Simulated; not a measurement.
# SnLiMgCl, a composed functional: a self-consistent calculation at fixed positions

Program: an electronic-structure code (development build), plane waves with its own PAW datasets. The cell is a known structure type with other elements put in, then strained and with its atoms displaced. It was generated, and needn't be a real material.

## Input

Lengths are in Å, energies in eV and positions fractional. Keys for the starting density, mixing and convergence are left out.

```yaml
crystal:
  lattice:
    - [-0.087791, 3.279172, 3.377834]
    - [3.405167, -0.006852, 3.296894]
    - [3.498117, 3.291182, -0.099802]
  atoms:
    - { symbol: Sn, position: [0.012718, 0.008276, 0.006937] }
    - { symbol: Li, position: [0.693989, 0.721046, 0.769289] }
    - { symbol: Mg, position: [0.504251, 0.461846, 0.514331] }
    - { symbol: Cl, position: [0.263274, 0.195909, 0.295001] }
kpoints:
  mp_grid: { grid: [3, 3, 3], shift: [0, 0, 0] }
magnetization:
  spin_polarized: false
scf:
  occupations: { method: fermi_dirac }
hamiltonian:
  pseudopotentials: { kind: paw }
  xc: { exchange: pbesol, correlation: pbesol, exx: { coeff: 0.313 } }
basis:
  ecutwfc: 420
```

## Result

The hybrid ran on the mesh above. Its free energy and density were then corrected to a 5×5×5 mesh, by adding the change that a PBEsol run showed between the two meshes.

- Free energy: -9169.1295 eV per cell, -2292.2824 eV per atom (its zero depends on the PAW datasets)
- Valence electrons: 34
- k-points at the start of the run: 14
- Spin: not polarised

Electrons near each atom are the smooth valence density's integral over a sphere (radii in Å: Sn 1.40, Li 1.40, Mg 1.40, Cl 1.28). The spheres may overlap, only waves up to 11 Å⁻¹ are summed, and the values aren't ionic charges.

| Atom | Electrons |
|---|---|
| Sn 1 | 12.20 |
| Li 2 | 2.79 |
| Mg 3 | 8.79 |
| Cl 4 | 6.27 |

Long-wave Fourier components of the smooth valence density, as its integral over the cell times exp(-iG·r), in electrons:

| h k l | d, Å | Re | Im |
|---|---|---|---|
| 0 0 1 | 3.986 | 1.16 | -2.05 |
| 1 0 0 | 3.967 | 0.94 | -3.27 |
| 0 1 0 | 3.849 | 3.31 | -4.71 |
| 1 1 1 | 3.838 | 2.92 | -0.07 |
| 0 1 1 | 3.492 | 10.4 | -0.12 |
| 1 1 0 | 3.384 | 10.4 | -1.69 |
| 1 0 1 | 3.289 | 10.3 | -0.94 |
| 1 0 -1 | 2.496 | 17.3 | 1.47 |
| 1 1 2 | 2.396 | 16.6 | -1.53 |
| 1 -1 0 | 2.393 | 16.1 | -2.60 |
| 1 2 1 | 2.369 | 15.6 | 2.47 |
| 0 1 -1 | 2.365 | 15.6 | 3.88 |
| 2 1 1 | 2.352 | 15.8 | -0.12 |
| 0 1 2 | 2.120 | -0.03 | -0.99 |

This state isn't known to be the ground state.
